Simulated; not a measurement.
# Sb2Ag2Br2O2, a composed functional: a self-consistent calculation at fixed positions

Program: an electronic-structure code (development build), plane waves with its own PAW datasets. The cell is a known structure type with other elements put in, at an estimated volume. It was generated, and needn't be a real material.

## Input

Lengths are in Å, energies in eV and positions fractional. Keys for the starting density, mixing and convergence are left out.

```yaml
crystal:
  lattice:
    - [3.936304, 0.0, 0.0]
    - [0.0, 3.936304, 0.0]
    - [0.0, 0.0, 10.945715]
  atoms:
    - { symbol: Sb, position: [0.25, 0.25, 0.8912] }
    - { symbol: Sb, position: [0.75, 0.75, 0.1088] }
    - { symbol: Ag, position: [0.25, 0.25, 0.3447] }
    - { symbol: Ag, position: [0.75, 0.75, 0.6553] }
    - { symbol: Br, position: [0.25, 0.25, 0.596] }
    - { symbol: Br, position: [0.75, 0.75, 0.404] }
    - { symbol: O, position: [0.75, 0.25, 0.0] }
    - { symbol: O, position: [0.25, 0.75, 0.0] }
kpoints:
  mp_grid: { grid: [3, 3, 1], shift: [0, 0, 0] }
magnetization:
  spin_polarized: false
scf:
  occupations: { method: cold, width: 0.0158 }
hamiltonian:
  pseudopotentials: { kind: paw }
  xc: { preset: r2scan0, exx: 0.224 }
basis:
  ecutwfc: 500
```

## Result

The hybrid ran on the mesh above. Its free energy and density were then corrected to a 5×5×2 mesh, by adding the change that an r2SCAN run showed between the two meshes.

- Free energy: -34922.9598 eV per cell, -4365.3700 eV per atom (its zero depends on the PAW datasets)
- Valence electrons: 94
- k-points at the start of the run: 3
- Spin: not polarised

Electrons near each atom are the smooth valence density's integral over a sphere (radii in Å: Sb 1.40, Ag 1.40, Br 1.40, O 0.95). The spheres may overlap, only waves up to 11 Å⁻¹ are summed, and the values aren't ionic charges.

| Atom | Electrons |
|---|---|
| Sb 1 | 12.79 |
| Sb 2 | 12.79 |
| Ag 3 | 17.91 |
| Ag 4 | 17.91 |
| Br 5 | 6.16 |
| Br 6 | 6.16 |
| O 7 | 5.65 |
| O 8 | 5.65 |

Long-wave Fourier components of the smooth valence density, as its integral over the cell times exp(-iG·r), in electrons:

| h k l | d, Å | Re | Im |
|---|---|---|---|
| 0 0 1 | 10.946 | 2.37 | 0.00 |
| 0 0 2 | 5.473 | 7.41 | 0.00 |
| 0 1 1 | 3.704 | -6.47 | 0.00 |
| 0 1 -1 | 3.704 | 6.47 | 0.00 |
| 1 0 1 | 3.704 | -6.47 | 0.00 |
| 1 0 -1 | 3.704 | 6.47 | 0.00 |
| 0 0 3 | 3.649 | 30.1 | 0.00 |
| 0 1 2 | 3.196 | 36.6 | 0.00 |
| 0 1 -2 | 3.196 | -36.6 | 0.00 |
| 1 0 2 | 3.196 | 36.6 | 0.00 |
| 1 0 -2 | 3.196 | -36.6 | 0.00 |
| 1 1 0 | 2.783 | -36.8 | 0.00 |
| 1 -1 0 | 2.783 | 36.8 | 0.00 |
| 0 0 4 | 2.736 | -27.3 | 0.00 |

This state isn't known to be the ground state.
